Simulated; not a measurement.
# Li2Y2F8, r2SCAN: a self-consistent calculation at fixed positions

Program: an electronic-structure code (development build), plane waves with its own PAW datasets. The cell is a slab in vacuum. It was generated, and needn't be a real material.

## Input

Lengths are in Å, energies in eV and positions fractional. Keys for the starting density, mixing and convergence are left out.

```yaml
crystal:
  lattice:
    - [4.996866, 0.0, 0.0]
    - [2.502101, -5.825551, 0.0]
    - [0.0, 0.0, 21.30867438]
  atoms:
    - { symbol: Li, position: [0.219532, 0.058804, 0.58485443] }
    - { symbol: Li, position: [0.492229, 0.502658, 0.5238729] }
    - { symbol: "Y", position: [0.790422, 0.914905, 0.46551147] }
    - { symbol: "Y", position: [0.183869, 0.268045, 0.41959008] }
    - { symbol: F, position: [0.966914, 0.121576, 0.50190236] }
    - { symbol: F, position: [0.154384, 0.666688, 0.55115908] }
    - { symbol: F, position: [0.432574, 0.896817, 0.39889858] }
    - { symbol: F, position: [0.726599, 0.516271, 0.46056015] }
    - { symbol: F, position: [0.710263, 0.432989, 0.60110142] }
    - { symbol: F, position: [0.636292, 0.847456, 0.55646075] }
    - { symbol: F, position: [0.433351, 0.275251, 0.48832632] }
    - { symbol: F, position: [0.186353, 0.589931, 0.42601266] }
kpoints:
  mp_grid: { grid: [4, 3, 1], shift: [0.0, 0.0, 0.0] }
magnetization:
  spin_polarized: false
scf:
  occupations: { method: fermi_dirac }
  lower_state_search: "off"
hamiltonian:
  pseudopotentials: { kind: paw }
  xc: r2scan
efield:
  axis: 3
  dipole_correction: true
basis:
  ecutwfc: 500
```

## Result

- Free energy: -14621.1887 eV per cell, -1218.4324 eV per atom (its zero depends on the PAW datasets)
- Energy extrapolated to zero smearing: -14621.1029 eV per cell
- Valence electrons: 84
- k-points at the start of the run: 7
- Spin: not polarised

Electrons near each atom are the smooth valence density's integral over a sphere (radii in Å: Li 1.40, Y 1.40, F 0.96). The spheres may overlap, only waves up to 11 Å⁻¹ are summed, and the values aren't ionic charges.

| Atom | Electrons |
|---|---|
| Li 1 | 2.40 |
| Li 2 | 4.92 |
| Y 3 | 8.94 |
| Y 4 | 9.16 |
| F 5 | 6.78 |
| F 6 | 6.70 |
| F 7 | 6.72 |
| F 8 | 6.73 |
| F 9 | 6.58 |
| F 10 | 6.69 |
| F 11 | 6.83 |
| F 12 | 6.77 |

Long-wave Fourier components of the smooth valence density, as the integral over the cell of the density times exp(-iG·r), in electrons:

| h k l | d, Å | Re | Im |
|---|---|---|---|
| 0 0 1 | 21.309 | -76.7 | -5.99 |
| 0 0 2 | 10.654 | 57.4 | 10.2 |
| 0 0 3 | 7.103 | -32.4 | -11.7 |
| 0 1 0 | 5.826 | -3.18 | 1.19 |
| 0 1 1 | 5.619 | 1.65 | -3.61 |
| 0 1 -1 | 5.619 | 3.53 | 1.79 |
| 0 0 4 | 5.327 | 9.07 | 10.6 |
| 0 1 2 | 5.111 | 1.46 | 3.54 |
| 0 1 -2 | 5.111 | -3.46 | -3.53 |
| 1 1 0 | 4.593 | -4.70 | 0.05 |
| 1 0 0 | 4.591 | -3.15 | 0.64 |
| 0 1 3 | 4.504 | -5.91 | -0.08 |
| 0 1 -3 | 4.504 | 3.59 | 3.34 |
| 1 1 1 | 4.490 | 4.96 | 4.71 |

This state isn't known to be the ground state.
